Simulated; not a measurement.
# Rb4, a composed functional: a self-consistent calculation at fixed positions

Program: an electronic-structure code (development build), plane waves with its own PAW datasets. The cell is strained, with displaced atoms. It was generated, and needn't be a real material.

## Input

Lengths are in Å, energies in eV and positions fractional. Keys for the starting density, mixing and convergence are left out.

```yaml
crystal:
  lattice:
    - [-2.717541, 8.093789, 2.645828]
    - [2.778537, 2.624634, 8.218368]
    - [2.731933, 2.741774, -2.762968]
  atoms:
    - { symbol: Rb, position: [0.954766, 0.019937, 0.010462] }
    - { symbol: Rb, position: [0.489306, 0.490911, 0.045688] }
    - { symbol: Rb, position: [0.441375, 0.041757, 0.550902] }
    - { symbol: Rb, position: [0.003368, 0.483024, 0.396071] }
kpoints:
  mp_grid: { grid: [3, 3, 4], shift: [0.5, 0.0, 0.5] }
magnetization:
  spin_polarized: false
scf:
  occupations: { method: fermi_dirac }
  lower_state_search: "off"
hamiltonian:
  pseudopotentials: { kind: paw }
  xc: { exchange: rpw86, correlation: lda }
basis:
  ecutwfc: 420
```

## Result

- Free energy: -13384.4911 eV per cell, -3346.1228 eV per atom (its zero depends on the PAW datasets)
- Energy extrapolated to zero smearing: -13384.4383 eV per cell
- Valence electrons: 36
- k-points at the start of the run: 18
- Spin: not polarised

Electrons near each atom are the smooth valence density's integral over a sphere (radii in Å: Rb 1.40). The spheres may overlap, only waves up to 11 Å⁻¹ are summed, and the values aren't ionic charges.

| Atom | Electrons |
|---|---|
| Rb 1 | 7.42 |
| Rb 2 | 7.42 |
| Rb 3 | 7.42 |
| Rb 4 | 7.42 |

Long-wave Fourier components of the smooth valence density, as its integral over the cell times exp(-iG·r), in electrons:

| h k l | d, Å | Re | Im |
|---|---|---|---|
| 0 1 0 | 7.790 | -0.27 | -4.25 |
| 1 0 0 | 7.694 | 0.22 | -1.30 |
| 1 1 0 | 7.630 | -0.08 | 0.70 |
| 0 1 -1 | 4.493 | -0.52 | -5.85 |
| 1 -1 0 | 4.492 | 0.70 | -0.33 |
| 0 0 1 | 4.474 | 1.28 | -3.85 |
| 1 0 1 | 4.471 | 1.15 | -0.65 |
| 1 2 0 | 4.453 | 0.05 | 1.20 |
| 2 1 0 | 4.400 | -1.10 | 3.74 |
| 1 -1 1 | 3.898 | 20.1 | 4.71 |
| 0 2 0 | 3.895 | 20.6 | -2.29 |
| 1 1 -1 | 3.862 | 19.6 | 2.68 |
| 1 1 1 | 3.858 | 19.9 | 2.10 |
| 2 0 0 | 3.847 | 19.2 | 6.98 |

This state isn't known to be the ground state.
